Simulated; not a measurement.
# Au2Y, PBE0 with spin-orbit coupling: a self-consistent calculation at fixed positions

Program: an electronic-structure code (development build), plane waves with its own PAW datasets. The cell is a known structure type with other elements put in, at an estimated volume. It was generated, and needn't be a real material.

## Input

Lengths are in Å, energies in eV and positions fractional. Keys for the starting density, mixing and convergence are left out.

```yaml
crystal:
  lattice:
    - [0.0, 4.211073, 0.0]
    - [4.211073, 0.0, 0.0]
    - [2.105536, 2.105536, -5.009008]
  atoms:
    - { symbol: Au, position: [0.75, 0.25, 0.5] }
    - { symbol: Au, position: [0.25, 0.75, 0.5] }
    - { symbol: "Y", position: [0.0, 0.0, 0.0] }
kpoints:
  mp_grid: { grid: [3, 3, 2], shift: [0, 0, 0] }
magnetization:
  noncollinear: true
  spin_orbit: true
scf:
  occupations: { method: fermi_dirac, width: 0.0132 }
hamiltonian:
  pseudopotentials: { kind: paw_fr }
  xc: pbe0
basis:
  ecutwfc: 420
```

## Result

The hybrid ran on the mesh above. Its free energy and density were then corrected to a 5×5×4 mesh, by adding the change that a PBE run showed between the two meshes.

- Free energy: -30176.0594 eV per cell, -10058.6865 eV per atom (its zero depends on the PAW datasets)
- Valence electrons: 49
- k-points at the start of the run: 8
- Spin: spinor wavefunctions, with every site's spin moment under 0.01 μB

Electrons near each atom are the smooth valence density's integral over a sphere (radii in Å: Au 1.40, Y 1.40). The spheres may overlap, only waves up to 11 Å⁻¹ are summed, and the values aren't ionic charges.

| Atom | Electrons |
|---|---|
| Au 1 | 17.71 |
| Au 2 | 17.71 |
| Y 3 | 8.54 |

Long-wave Fourier components of the smooth valence density, as its integral over the cell times exp(-iG·r), in electrons:

| h k l | d, Å | Re | Im |
|---|---|---|---|
| 0 0 1 | 5.009 | -23.9 | 0.00 |
| 0 1 0 | 3.882 | 6.48 | 0.00 |
| 0 1 1 | 3.882 | 6.49 | 0.00 |
| 1 0 0 | 3.882 | 6.48 | 0.00 |
| 1 0 1 | 3.882 | 6.49 | 0.00 |
| 1 1 1 | 2.978 | -18.0 | 0.00 |
| 1 -1 0 | 2.978 | -18.1 | 0.00 |
| 0 1 2 | 2.616 | 4.35 | 0.00 |
| 0 1 -1 | 2.616 | 4.34 | 0.00 |
| 1 0 2 | 2.616 | 4.35 | 0.00 |
| 1 0 -1 | 2.616 | 4.34 | 0.00 |
| 1 1 0 | 2.560 | 24.1 | 0.00 |
| 1 1 2 | 2.560 | 24.1 | 0.00 |
| 1 -1 1 | 2.560 | 24.1 | 0.00 |

This state isn't known to be the ground state.
